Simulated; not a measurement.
# F6Rb2KCr, r2SCAN: a self-consistent calculation at fixed positions

Program: an electronic-structure code (development build), plane waves with its own PAW datasets. The cell is strained, with displaced atoms. It was generated, and needn't be a real material.

## Input

Lengths are in Å, energies in eV and positions fractional. Keys for the starting density, mixing and convergence are left out.

```yaml
crystal:
  lattice:
    - [0.084659, 4.359744, 4.428526]
    - [4.355936, 0.047679, 4.465506]
    - [4.393424, 4.434212, 0.010191]
  atoms:
    - { symbol: F, position: [0.777352, 0.250349, 0.19747] }
    - { symbol: F, position: [0.20271, 0.806216, 0.208137] }
    - { symbol: F, position: [0.240656, 0.726422, 0.822002] }
    - { symbol: F, position: [0.783918, 0.18761, 0.792925] }
    - { symbol: F, position: [0.221517, 0.202984, 0.789554] }
    - { symbol: F, position: [0.746071, 0.791586, 0.208913] }
    - { symbol: Rb, position: [0.256811, 0.254655, 0.228546] }
    - { symbol: Rb, position: [0.732092, 0.729727, 0.768624] }
    - { symbol: K, position: [0.474967, 0.501691, 0.511343] }
    - { symbol: Cr, position: [0.989207, 0.038074, 0.999496] }
kpoints:
  mp_grid: { grid: [4, 4, 4], shift: [0.0, 0.0, 0.0] }
magnetization:
  spin_polarized: false
scf:
  occupations: { method: fermi_dirac }
  lower_state_search: "off"
hamiltonian:
  pseudopotentials: { kind: paw }
  xc: r2scan
basis:
  ecutwfc: 500
```

## Result

- Free energy: -16349.7722 eV per cell, -1634.9772 eV per atom (its zero depends on the PAW datasets)
- Energy extrapolated to zero smearing: -16349.5716 eV per cell
- Valence electrons: 83
- k-points at the start of the run: 36
- Spin: not polarised

Electrons near each atom are the smooth valence density's integral over a sphere (radii in Å: F 0.96, Rb 1.40, K 1.40, Cr 1.40). The spheres may overlap, only waves up to 11 Å⁻¹ are summed, and the values aren't ionic charges.

| Atom | Electrons |
|---|---|
| F 1 | 6.79 |
| F 2 | 6.76 |
| F 3 | 6.73 |
| F 4 | 6.76 |
| F 5 | 6.79 |
| F 6 | 6.71 |
| Rb 7 | 7.45 |
| Rb 8 | 7.45 |
| K 9 | 7.96 |
| Cr 10 | 14.75 |

Long-wave Fourier components of the smooth valence density, as its integral over the cell times exp(-iG·r), in electrons:

| h k l | d, Å | Re | Im |
|---|---|---|---|
| 1 1 1 | 5.115 | 10.7 | -2.10 |
| 0 0 1 | 5.099 | 18.0 | 0.23 |
| 0 1 0 | 5.039 | 10.6 | -2.45 |
| 1 0 0 | 4.983 | 9.41 | -0.19 |
| 1 1 0 | 4.442 | 18.9 | -2.35 |
| 1 0 1 | 4.372 | 19.4 | 0.29 |
| 0 1 1 | 4.331 | 18.7 | -3.45 |
| 0 1 -1 | 3.126 | 14.2 | -0.54 |
| 1 1 2 | 3.121 | 14.7 | 1.24 |
| 1 2 1 | 3.118 | 11.9 | -3.12 |
| 2 1 1 | 3.106 | 13.1 | -3.31 |
| 1 0 -1 | 3.084 | 13.6 | 1.43 |
| 1 -1 0 | 3.034 | 13.2 | 5.73 |
| 2 2 1 | 2.679 | -1.64 | -5.21 |

This state isn't known to be the ground state.
